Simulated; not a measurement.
# In6N6, PBE: a self-consistent calculation at fixed positions

Program: an electronic-structure code (development build), plane waves with its own PAW datasets. The cell is a slab in vacuum. It was generated, and needn't be a real material.

## Input

Lengths are in Å, energies in eV and positions fractional. Keys for the starting density, mixing and convergence are left out.

```yaml
crystal:
  lattice:
    - [5.670183, 0.0, 0.0]
    - [-0.01227, 3.547982, 0.0]
    - [0.0, 0.0, 19.558238]
  atoms:
    - { symbol: In, position: [0.992894, 0.508734, 0.046303] }
    - { symbol: In, position: [0.97742, 0.986752, 0.212572] }
    - { symbol: In, position: [0.993506, 0.520927, 0.360597] }
    - { symbol: In, position: [0.487888, 0.014781, 0.101765] }
    - { symbol: In, position: [0.485539, 0.475265, 0.255526] }
    - { symbol: In, position: [0.461457, 0.023073, 0.418443] }
    - { symbol: "N", position: [0.369716, 0.525057, 0.058926] }
    - { symbol: "N", position: [0.38208, 0.950005, 0.198003] }
    - { symbol: "N", position: [0.366466, 0.532108, 0.359309] }
    - { symbol: "N", position: [0.858657, 0.995379, 0.110081] }
    - { symbol: "N", position: [0.841034, 0.529942, 0.26016] }
    - { symbol: "N", position: [0.815595, 0.030971, 0.423431] }
kpoints:
  mp_grid: { grid: [3, 5, 1], shift: [0.0, 0.5, 0.0] }
magnetization:
  spin_polarized: false
scf:
  occupations: { method: fermi_dirac }
  lower_state_search: "off"
hamiltonian:
  pseudopotentials: { kind: paw }
  xc: pbe
basis:
  ecutwfc: 420
```

## Result

- Free energy: -35884.0039 eV per cell, -2990.3337 eV per atom (its zero depends on the PAW datasets)
- Energy extrapolated to zero smearing: -35883.9739 eV per cell
- Valence electrons: 108
- k-points at the start of the run: 8
- Spin: not polarised

Electrons near each atom are the smooth valence density's integral over a sphere (radii in Å: In 1.40, N 1.02). The spheres may overlap, only waves up to 11 Å⁻¹ are summed, and the values aren't ionic charges.

| Atom | Electrons |
|---|---|
| In 1 | 11.42 |
| In 2 | 11.73 |
| In 3 | 11.58 |
| In 4 | 12.02 |
| In 5 | 11.82 |
| In 6 | 11.64 |
| N 7 | 4.77 |
| N 8 | 4.87 |
| N 9 | 4.83 |
| N 10 | 4.79 |
| N 11 | 4.94 |
| N 12 | 4.62 |

Long-wave Fourier components of the smooth valence density, as its integral over the cell times exp(-iG·r), in electrons:

| h k l | d, Å | Re | Im |
|---|---|---|---|
| 0 0 1 | 19.558 | 7.89 | -73.3 |
| 0 0 2 | 9.779 | -7.50 | -2.34 |
| 0 0 3 | 6.519 | 7.02 | -24.3 |
| 1 0 0 | 5.670 | -2.12 | -0.08 |
| 1 0 1 | 5.446 | 5.27 | 0.72 |
| 1 0 -1 | 5.446 | 4.19 | -3.35 |
| 1 0 2 | 4.905 | 0.48 | -1.02 |
| 1 0 -2 | 4.905 | -0.76 | -2.14 |
| 0 0 4 | 4.890 | -6.52 | -3.18 |
| 1 0 3 | 4.278 | 6.38 | 0.97 |
| 1 0 -3 | 4.278 | 10.4 | -7.63 |
| 0 0 5 | 3.912 | 11.4 | -22.6 |
| 1 0 4 | 3.703 | 1.69 | -2.58 |
| 1 0 -4 | 3.703 | 5.58 | 7.01 |

This state isn't known to be the ground state.
